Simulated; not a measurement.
# Se4Bi2Be2, revPBE0: a self-consistent calculation at fixed positions

Program: an electronic-structure code (development build), plane waves with its own PAW datasets. The cell is a known structure type with other elements put in, at an estimated volume. It was generated, and needn't be a real material.

## Input

Lengths are in Å, energies in eV and positions fractional. Keys for the starting density, mixing and convergence are left out.

```yaml
crystal:
  lattice:
    - [0.0, 5.543852, 0.0]
    - [6.045222, -2.771926, 0.0]
    - [3.389161, 0.0, -6.330048]
  atoms:
    - { symbol: Se, position: [0.5357, 0.0714, 0.7101] }
    - { symbol: Se, position: [0.4643, 0.9286, 0.2899] }
    - { symbol: Bi, position: [0.1752, 0.3504, 0.3686] }
    - { symbol: Bi, position: [0.8248, 0.6496, 0.6314] }
    - { symbol: Be, position: [0.2493, 0.0, 0.0] }
    - { symbol: Be, position: [0.7507, 0.0, 0.0] }
    - { symbol: Se, position: [0.1783, 0.3566, 0.9093] }
    - { symbol: Se, position: [0.8217, 0.6434, 0.0907] }
kpoints:
  mp_grid: { grid: [2, 2, 2], shift: [0, 0, 0] }
magnetization:
  spin_polarized: false
scf:
  occupations: { method: fermi_dirac, width: 0.0319 }
hamiltonian:
  pseudopotentials: { kind: paw }
  xc: revpbe0
basis:
  ecutwfc: 420
```

## Result

The hybrid ran on the mesh above. Its free energy and density were then corrected to a 4×4×3 mesh, by adding the change that a revPBE run showed between the two meshes.

- Free energy: -46893.1386 eV per cell, -5861.6423 eV per atom (its zero depends on the PAW datasets)
- Valence electrons: 98
- k-points at the start of the run: 6
- Spin: not polarised

Electrons near each atom are the smooth valence density's integral over a sphere (radii in Å: Se 1.40, Bi 1.40, Be 1.31). The spheres may overlap, only waves up to 11 Å⁻¹ are summed, and the values aren't ionic charges.

| Atom | Electrons |
|---|---|
| Se 1 | 14.92 |
| Se 2 | 14.92 |
| Bi 3 | 12.43 |
| Bi 4 | 12.43 |
| Be 5 | 1.71 |
| Be 6 | 1.71 |
| Se 7 | 14.92 |
| Se 8 | 14.92 |

Long-wave Fourier components of the smooth valence density, as its integral over the cell times exp(-iG·r), in electrons:

| h k l | d, Å | Re | Im |
|---|---|---|---|
| 0 0 1 | 6.330 | 3.19 | 0.00 |
| 0 1 1 | 5.574 | 0.73 | 0.00 |
| 0 1 0 | 5.329 | -3.37 | 0.00 |
| 1 0 0 | 4.918 | -4.56 | 0.00 |
| 1 -1 0 | 4.918 | -4.56 | 0.00 |
| 1 0 1 | 4.372 | 2.74 | 0.00 |
| 1 -1 -1 | 4.372 | 2.74 | 0.00 |
| 0 1 2 | 3.556 | 3.85 | 0.00 |
| 1 0 -1 | 3.529 | 14.4 | 0.00 |
| 1 -1 1 | 3.529 | 14.4 | 0.00 |
| 0 1 -1 | 3.368 | -18.7 | 0.00 |
| 1 1 1 | 3.249 | -17.7 | 0.00 |
| 1 -2 -1 | 3.249 | -17.7 | 0.00 |
| 0 0 2 | 3.165 | -10.6 | 0.00 |

This state isn't known to be the ground state.
